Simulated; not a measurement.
# Ca8Au8Bi8, PBE: a self-consistent calculation at fixed positions

Program: an electronic-structure code (development build), plane waves with its own PAW datasets. The cell is disordered. It was generated, and needn't be a real material.

## Input

Lengths are in Å, energies in eV and positions fractional. Keys for the starting density, mixing and convergence are left out.

```yaml
crystal:
  lattice:
    - [10.198039, -0.452838, -0.205385]
    - [-1.87268, 9.058753, 0.697987]
    - [2.317767, 0.352453, 7.283136]
  atoms:
    - { symbol: Ca, position: [0.710531, 0.325885, 0.72645] }
    - { symbol: Ca, position: [0.158756, 0.261851, 0.247133] }
    - { symbol: Ca, position: [0.832427, 0.967644, 0.577548] }
    - { symbol: Ca, position: [0.346758, 0.497129, 0.459899] }
    - { symbol: Ca, position: [0.818521, 0.077688, 0.988058] }
    - { symbol: Ca, position: [0.500834, 0.864435, 0.346352] }
    - { symbol: Ca, position: [0.197909, 0.789606, 0.692871] }
    - { symbol: Ca, position: [0.589314, 0.343393, 0.215395] }
    - { symbol: Au, position: [0.95551, 0.694903, 0.51655] }
    - { symbol: Au, position: [0.194768, 0.116078, 0.597577] }
    - { symbol: Au, position: [0.026633, 0.897598, 0.038144] }
    - { symbol: Au, position: [0.254113, 0.614895, 0.007294] }
    - { symbol: Au, position: [0.569611, 0.568974, 0.664708] }
    - { symbol: Au, position: [0.816693, 0.609977, 0.896299] }
    - { symbol: Au, position: [0.957944, 0.560642, 0.153585] }
    - { symbol: Au, position: [0.475134, 0.117988, 0.588973] }
    - { symbol: Bi, position: [0.530319, 0.633529, 0.050697] }
    - { symbol: Bi, position: [0.761118, 0.730732, 0.312271] }
    - { symbol: Bi, position: [0.498097, 0.841204, 0.760948] }
    - { symbol: Bi, position: [0.485448, 0.069525, 0.015864] }
    - { symbol: Bi, position: [0.331363, 0.303835, 0.825282] }
    - { symbol: Bi, position: [0.835488, 0.2515, 0.327093] }
    - { symbol: Bi, position: [0.219299, 0.85036, 0.24046] }
    - { symbol: Bi, position: [0.027392, 0.330595, 0.6596] }
kpoints:
  mp_grid: { grid: [2, 2, 3], shift: [0.5, 0.5, 0.0] }
magnetization:
  spin_polarized: false
scf:
  occupations: { method: gaussian, width: 0.0622 }
  lower_state_search: "off"
hamiltonian:
  pseudopotentials: { kind: paw }
  xc: pbe
basis:
  ecutwfc: 420
```

## Result

- Free energy: -218907.5968 eV per cell, -9121.1499 eV per atom (its zero depends on the PAW datasets)
- Energy extrapolated to zero smearing: -218907.5827 eV per cell
- Valence electrons: 352
- k-points at the start of the run: 6
- Spin: not polarised

Electrons near each atom are the smooth valence density's integral over a sphere (radii in Å: Ca 1.40, Au 1.40, Bi 1.40). The spheres may overlap, only waves up to 11 Å⁻¹ are summed, and the values aren't ionic charges.

| Atom | Electrons |
|---|---|
| Ca 1 | 8.49 |
| Ca 2 | 8.41 |
| Ca 3 | 8.43 |
| Ca 4 | 8.50 |
| Ca 5 | 8.44 |
| Ca 6 | 8.55 |
| Ca 7 | 8.43 |
| Ca 8 | 8.44 |
| Au 9 | 17.80 |
| Au 10 | 17.78 |
| Au 11 | 17.77 |
| Au 12 | 17.82 |
| Au 13 | 17.85 |
| Au 14 | 17.77 |
| Au 15 | 17.76 |
| Au 16 | 17.83 |
| Bi 17 | 12.95 |
| Bi 18 | 12.89 |
| Bi 19 | 13.00 |
| Bi 20 | 13.02 |
| Bi 21 | 12.84 |
| Bi 22 | 12.98 |
| Bi 23 | 12.85 |
| Bi 24 | 12.90 |

Long-wave Fourier components of the smooth valence density, as the integral over the cell of the density times exp(-iG·r), in electrons:

| h k l | d, Å | Re | Im |
|---|---|---|---|
| 1 0 0 | 9.424 | -0.43 | -1.89 |
| 0 1 0 | 8.909 | -13.3 | 31.3 |
| 1 -1 0 | 7.593 | 3.22 | -34.0 |
| 0 0 1 | 7.276 | 3.20 | 15.8 |
| 1 0 1 | 6.859 | 10.1 | -30.2 |
| 0 1 1 | 6.047 | 1.94 | 27.8 |
| 1 1 0 | 5.738 | -18.1 | -9.12 |
| 1 -1 1 | 5.636 | -11.4 | 22.0 |
| 0 1 -1 | 5.298 | -32.4 | 24.8 |
| 1 1 1 | 5.254 | 31.0 | 2.01 |
| 1 0 -1 | 5.061 | -7.12 | 25.8 |
| 1 -1 -1 | 4.939 | -11.3 | -17.4 |
| 2 -1 0 | 4.735 | 10.3 | -20.9 |
| 2 0 0 | 4.712 | 22.7 | 14.7 |

This state isn't known to be the ground state.
